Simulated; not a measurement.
# HoBr4, r2SCAN: a self-consistent calculation at fixed positions

Program: an electronic-structure code (development build), plane waves with its own PAW datasets. The system is an isolated atom, molecule or cluster in a periodic box.

## Input

Lengths are in Å, energies in eV and positions fractional. Keys for the starting density, mixing and convergence are left out.

```yaml
crystal:
  lattice:
    - [12.600822, 0.0, 0.0]
    - [0.0, 11.101097, 0.0]
    - [0.0, 0.0, 10.897591]
  atoms:
    - { symbol: Ho, position: [0.501128241, 0.499817979, 0.497911968] }
    - { symbol: Br, position: [0.719669714, 0.580936084, 0.600325752] }
    - { symbol: Br, position: [0.614687378, 0.318202081, 0.324144304] }
    - { symbol: Br, position: [0.280330286, 0.417589427, 0.400242111] }
    - { symbol: Br, position: [0.38663743, 0.681797919, 0.675855696] }
kpoints:
  mp_grid: { grid: [1, 1, 1], shift: [0.0, 0.0, 0.0] }
magnetization:
  spin_polarized: false
scf:
  occupations: { method: fermi_dirac }
  lower_state_search: standard
hamiltonian:
  pseudopotentials: { kind: paw }
  xc: r2scan
basis:
  ecutwfc: 500
```

## Result

- Free energy: -22502.5222 eV per cell, -4500.5044 eV per atom (its zero depends on the PAW datasets)
- Energy extrapolated to zero smearing: -22502.1691 eV per cell
- Valence electrons: 49
- k-points at the start of the run: 1
- Spin: not polarised

Electrons near each atom are the smooth valence density's integral over a sphere (radii in Å: Ho 1.40, Br 1.40). The spheres may overlap, only waves up to 11 Å⁻¹ are summed, and the values aren't ionic charges.

| Atom | Electrons |
|---|---|
| Ho 1 | 18.55 |
| Br 2 | 5.92 |
| Br 3 | 5.92 |
| Br 4 | 5.92 |
| Br 5 | 5.91 |

Long-wave Fourier components of the smooth valence density, as its integral over the cell times exp(-iG·r), in electrons:

| h k l | d, Å | Re | Im |
|---|---|---|---|
| 1 0 0 | 12.601 | -32.5 | 0.18 |
| 0 1 0 | 11.101 | -36.8 | -0.08 |
| 0 0 1 | 10.898 | -36.3 | -0.23 |
| 1 1 0 | 8.330 | 26.5 | -0.17 |
| 1 -1 0 | 8.330 | 23.6 | -0.19 |
| 1 0 1 | 8.243 | 25.3 | 0.07 |
| 1 0 -1 | 8.243 | 25.0 | -0.35 |
| 0 1 1 | 7.777 | 16.0 | 0.28 |
| 0 1 -1 | 7.777 | 43.8 | -0.14 |
| 1 1 1 | 6.618 | -8.92 | -0.10 |
| 1 1 -1 | 6.618 | -31.2 | 0.36 |
| 1 -1 1 | 6.618 | -28.0 | -0.04 |
| 1 -1 -1 | 6.618 | -17.9 | 0.37 |
| 2 0 0 | 6.300 | 8.72 | -0.27 |

This state isn't known to be the ground state.
